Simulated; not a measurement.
# P2Ho, a composed functional: a self-consistent calculation at fixed positions

Program: an electronic-structure code (development build), plane waves with its own PAW datasets. The cell is a known structure type with other elements put in, at an estimated volume. It was generated, and needn't be a real material.

## Input

Lengths are in Å, energies in eV and positions fractional. Keys for the starting density, mixing and convergence are left out.

```yaml
crystal:
  lattice:
    - [1.515995, 2.625669, 0.0]
    - [1.515995, -2.625669, 0.0]
    - [0.0, 0.0, -7.110621]
  atoms:
    - { symbol: P, position: [0.5, 0.0, 0.66] }
    - { symbol: P, position: [0.0, 0.5, 0.34] }
    - { symbol: Ho, position: [0.0, 0.0, 0.0] }
kpoints:
  mp_grid: { grid: [7, 7, 3], shift: [0.0, 0.0, 0.5] }
magnetization:
  spin_polarized: false
scf:
  occupations: { method: fermi_dirac }
  lower_state_search: standard
hamiltonian:
  pseudopotentials: { kind: paw }
  xc: { exchange: r2scan, correlation: pbe }
basis:
  ecutwfc: 500
```

## Result

- Free energy: -12843.4236 eV per cell, -4281.1412 eV per atom (its zero depends on the PAW datasets)
- Energy extrapolated to zero smearing: -12843.2714 eV per cell
- Valence electrons: 31
- k-points at the start of the run: 74 (the crystal's symmetry wasn't imposed)
- Spin: not polarised

Electrons near each atom are the smooth valence density's integral over a sphere (radii in Å: P 1.39, Ho 1.40). The spheres may overlap, only waves up to 11 Å⁻¹ are summed, and the values aren't ionic charges.

| Atom | Electrons |
|---|---|
| P 1 | 4.19 |
| P 2 | 4.19 |
| Ho 3 | 19.21 |

Long-wave Fourier components of the smooth valence density, as its integral over the cell times exp(-iG·r), in electrons:

| h k l | d, Å | Re | Im |
|---|---|---|---|
| 0 0 1 | 7.111 | 14.6 | 0.00 |
| 0 0 2 | 3.555 | 13.0 | 0.00 |
| 0 1 0 | 2.626 | 12.3 | 0.00 |
| 1 0 0 | 2.626 | 12.3 | 0.00 |
| 1 -1 0 | 2.626 | 9.84 | 0.00 |
| 0 1 1 | 2.463 | 11.6 | 1.67 |
| 0 1 -1 | 2.463 | 11.6 | -1.68 |
| 1 0 1 | 2.463 | 11.6 | -1.68 |
| 1 0 -1 | 2.463 | 11.6 | 1.67 |
| 1 -1 1 | 2.463 | 12.5 | 0.00 |
| 1 -1 -1 | 2.463 | 12.5 | 0.00 |
| 0 0 3 | 2.370 | 12.7 | 0.00 |
| 0 1 2 | 2.112 | 9.94 | -0.70 |
| 0 1 -2 | 2.112 | 9.94 | 0.70 |

This state isn't known to be the ground state.
